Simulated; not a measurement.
# Br2Rb2F8, PBE: a self-consistent calculation at fixed positions

Program: an electronic-structure code (development build), plane waves with its own PAW datasets. The cell is a slab in vacuum. It was generated, and needn't be a real material.

## Input

Lengths are in Å, energies in eV and positions fractional. Keys for the starting density, mixing and convergence are left out.

```yaml
crystal:
  lattice:
    - [7.42627, 0.0, 0.0]
    - [-1.724416, -6.895805, 0.0]
    - [0.0, 0.0, 16.860798]
  atoms:
    - { symbol: Br, position: [0.766778, 0.819037, 0.170193] }
    - { symbol: Br, position: [0.30896, 0.337355, 0.15729] }
    - { symbol: Rb, position: [0.253285, 0.812146, 0.02787] }
    - { symbol: Rb, position: [0.82607, 0.310694, 0.031212] }
    - { symbol: F, position: [0.06256, 0.863604, 0.152815] }
    - { symbol: F, position: [0.408021, 0.187928, 0.081087] }
    - { symbol: F, position: [0.74299, 0.550321, 0.163074] }
    - { symbol: F, position: [0.40315, 0.180364, 0.237567] }
    - { symbol: F, position: [0.19605, 0.432596, 0.233358] }
    - { symbol: F, position: [0.548807, 0.809031, 0.167561] }
    - { symbol: F, position: [0.187986, 0.437835, 0.080666] }
    - { symbol: F, position: [0.833483, 0.09027, 0.161966] }
kpoints:
  mp_grid: { grid: [3, 3, 1], shift: [0.5, 0.5, 0.0] }
magnetization:
  spin_polarized: false
scf:
  occupations: { method: fermi_dirac }
  lower_state_search: "off"
hamiltonian:
  pseudopotentials: { kind: paw }
  xc: pbe
basis:
  ecutwfc: 420
```

## Result

- Free energy: -18561.1164 eV per cell, -1546.7597 eV per atom (its zero depends on the PAW datasets)
- Energy extrapolated to zero smearing: -18561.1163 eV per cell
- Valence electrons: 88
- k-points at the start of the run: 5
- Spin: not polarised

Electrons near each atom are the smooth valence density's integral over a sphere (radii in Å: Br 1.40, Rb 1.40, F 0.96). The spheres may overlap, only waves up to 11 Å⁻¹ are summed, and the values aren't ionic charges.

| Atom | Electrons |
|---|---|
| Br 1 | 7.49 |
| Br 2 | 7.02 |
| Rb 3 | 7.45 |
| Rb 4 | 7.44 |
| F 5 | 6.64 |
| F 6 | 6.70 |
| F 7 | 6.68 |
| F 8 | 6.60 |
| F 9 | 6.71 |
| F 10 | 6.85 |
| F 11 | 6.75 |
| F 12 | 6.68 |

Long-wave Fourier components of the smooth valence density, as its integral over the cell times exp(-iG·r), in electrons:

| h k l | d, Å | Re | Im |
|---|---|---|---|
| 0 0 1 | 16.861 | 51.8 | -59.6 |
| 0 0 2 | 8.430 | -9.61 | -55.3 |
| 1 0 0 | 7.204 | -1.61 | -8.89 |
| 0 1 0 | 6.896 | -1.22 | -7.79 |
| 1 0 1 | 6.625 | -2.73 | -1.65 |
| 1 0 -1 | 6.625 | 5.70 | -7.71 |
| 0 1 1 | 6.383 | -5.15 | -3.24 |
| 0 1 -1 | 6.383 | 4.01 | -3.71 |
| 1 -1 0 | 5.723 | 3.30 | 1.20 |
| 0 0 3 | 5.620 | -27.5 | -11.2 |
| 1 0 2 | 5.477 | 4.46 | -2.90 |
| 1 0 -2 | 5.477 | 4.41 | -2.54 |
| 1 -1 1 | 5.420 | -1.96 | -11.6 |
| 1 -1 -1 | 5.420 | -6.90 | 10.6 |

This state isn't known to be the ground state.
